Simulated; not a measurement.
# K4OBr2, LDA: a self-consistent calculation at fixed positions

Program: an electronic-structure code (development build), plane waves with its own PAW datasets. The cell is strained, with displaced atoms. It was generated, and needn't be a real material.

## Input

Lengths are in Å, energies in eV and positions fractional. Keys for the starting density, mixing and convergence are left out.

```yaml
crystal:
  lattice:
    - [-0.027709, 4.849025, 0.074866]
    - [5.208444, -0.027709, 0.061023]
    - [2.492356, 2.290413, -8.046343]
  atoms:
    - { symbol: K, position: [0.506908, 0.996699, 0.998685] }
    - { symbol: K, position: [0.998282, 0.513752, 0.00277] }
    - { symbol: K, position: [0.154427, 0.154921, 0.692037] }
    - { symbol: K, position: [0.844858, 0.845732, 0.310101] }
    - { symbol: O, position: [0.999055, 0.993612, 4.7e-05] }
    - { symbol: Br, position: [0.350448, 0.348695, 0.294226] }
    - { symbol: Br, position: [0.656641, 0.648337, 0.708446] }
kpoints:
  mp_grid: { grid: [4, 4, 3], shift: [0.0, 0.0, 0.0] }
magnetization:
  spin_polarized: false
scf:
  occupations: { method: fermi_dirac }
  lower_state_search: "off"
hamiltonian:
  pseudopotentials: { kind: paw }
  xc: lda
basis:
  ecutwfc: 420
```

## Result

- Free energy: -11935.8677 eV per cell, -1705.1240 eV per atom (its zero depends on the PAW datasets)
- Energy extrapolated to zero smearing: -11935.8660 eV per cell
- Valence electrons: 56
- k-points at the start of the run: 26
- Spin: not polarised

Electrons near each atom are the smooth valence density's integral over a sphere (radii in Å: K 1.40, O 0.95, Br 1.40). The spheres may overlap, only waves up to 11 Å⁻¹ are summed, and the values aren't ionic charges.

| Atom | Electrons |
|---|---|
| K 1 | 7.97 |
| K 2 | 7.91 |
| K 3 | 7.87 |
| K 4 | 7.86 |
| O 5 | 5.57 |
| Br 6 | 6.06 |
| Br 7 | 6.06 |

Long-wave Fourier components of the smooth valence density, as its integral over the cell times exp(-iG·r), in electrons:

| h k l | d, Å | Re | Im |
|---|---|---|---|
| 0 0 1 | 8.110 | 13.1 | -0.01 |
| 0 1 0 | 4.993 | 7.59 | 0.90 |
| 0 1 1 | 4.923 | 7.25 | 1.07 |
| 1 0 0 | 4.684 | 7.71 | 0.54 |
| 1 0 1 | 4.606 | 7.07 | 0.38 |
| 0 0 2 | 4.055 | 1.36 | 0.13 |
| 0 1 -1 | 3.796 | 1.40 | 0.78 |
| 0 1 2 | 3.706 | 1.17 | 1.27 |
| 1 0 -1 | 3.665 | 1.24 | 0.29 |
| 1 -1 0 | 3.568 | 12.9 | -0.56 |
| 1 0 2 | 3.556 | 0.83 | -0.11 |
| 1 1 1 | 3.528 | 12.7 | 0.60 |
| 1 1 0 | 3.281 | -12.2 | 0.78 |
| 1 -1 -1 | 3.273 | -11.9 | -0.39 |

This state isn't known to be the ground state.
